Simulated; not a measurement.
# Zr2Pd, PBE: a self-consistent calculation at fixed positions

Program: an electronic-structure code (development build), plane waves with its own PAW datasets. The cell is strained, with displaced atoms. It was generated, and needn't be a real material.

## Input

Lengths are in Å, energies in eV and positions fractional. Keys for the starting density, mixing and convergence are left out.

```yaml
crystal:
  lattice:
    - [0.020024, 3.276792, -0.001899]
    - [3.338445, 0.020024, 0.011799]
    - [1.659814, 1.651534, -5.41769]
  atoms:
    - { symbol: Zr, position: [0.326853, 0.390886, 0.325109] }
    - { symbol: Zr, position: [0.656451, 0.655207, 0.641699] }
    - { symbol: Pd, position: [0.045404, 0.018973, 0.995203] }
kpoints:
  mp_grid: { grid: [6, 6, 4], shift: [0.0, 0.5, 0.0] }
magnetization:
  spin_polarized: false
scf:
  occupations: { method: fermi_dirac }
  lower_state_search: "off"
hamiltonian:
  pseudopotentials: { kind: paw }
  xc: pbe
basis:
  ecutwfc: 420
```

## Result

- Free energy: -15341.2825 eV per cell, -5113.7608 eV per atom (its zero depends on the PAW datasets)
- Energy extrapolated to zero smearing: -15341.2384 eV per cell
- Valence electrons: 42
- k-points at the start of the run: 72
- Spin: not polarised

Electrons near each atom are the smooth valence density's integral over a sphere (radii in Å: Zr 1.40, Pd 1.40). The spheres may overlap, only waves up to 11 Å⁻¹ are summed, and the values aren't ionic charges.

| Atom | Electrons |
|---|---|
| Zr 1 | 10.20 |
| Zr 2 | 10.18 |
| Pd 3 | 17.29 |

Long-wave Fourier components of the smooth valence density, as the integral over the cell of the density times exp(-iG·r), in electrons:

| h k l | d, Å | Re | Im |
|---|---|---|---|
| 0 0 1 | 5.423 | 5.35 | -0.61 |
| 0 1 0 | 3.197 | 3.69 | -0.22 |
| 0 1 1 | 3.184 | 9.00 | -0.95 |
| 1 0 1 | 3.138 | 6.25 | -3.92 |
| 1 0 0 | 3.135 | 5.26 | -3.75 |
| 0 0 2 | 2.711 | 6.59 | -0.23 |
| 0 1 -1 | 2.461 | 18.2 | -3.64 |
| 0 1 2 | 2.444 | 18.0 | -0.02 |
| 1 0 2 | 2.429 | 17.8 | 0.15 |
| 1 0 -1 | 2.426 | 17.9 | -3.41 |
| 1 1 1 | 2.353 | 16.6 | -3.25 |
| 1 -1 0 | 2.324 | 16.8 | 0.08 |
| 1 1 0 | 2.162 | 5.49 | -3.04 |
| 1 1 2 | 2.155 | 2.33 | -3.39 |

This state isn't known to be the ground state.
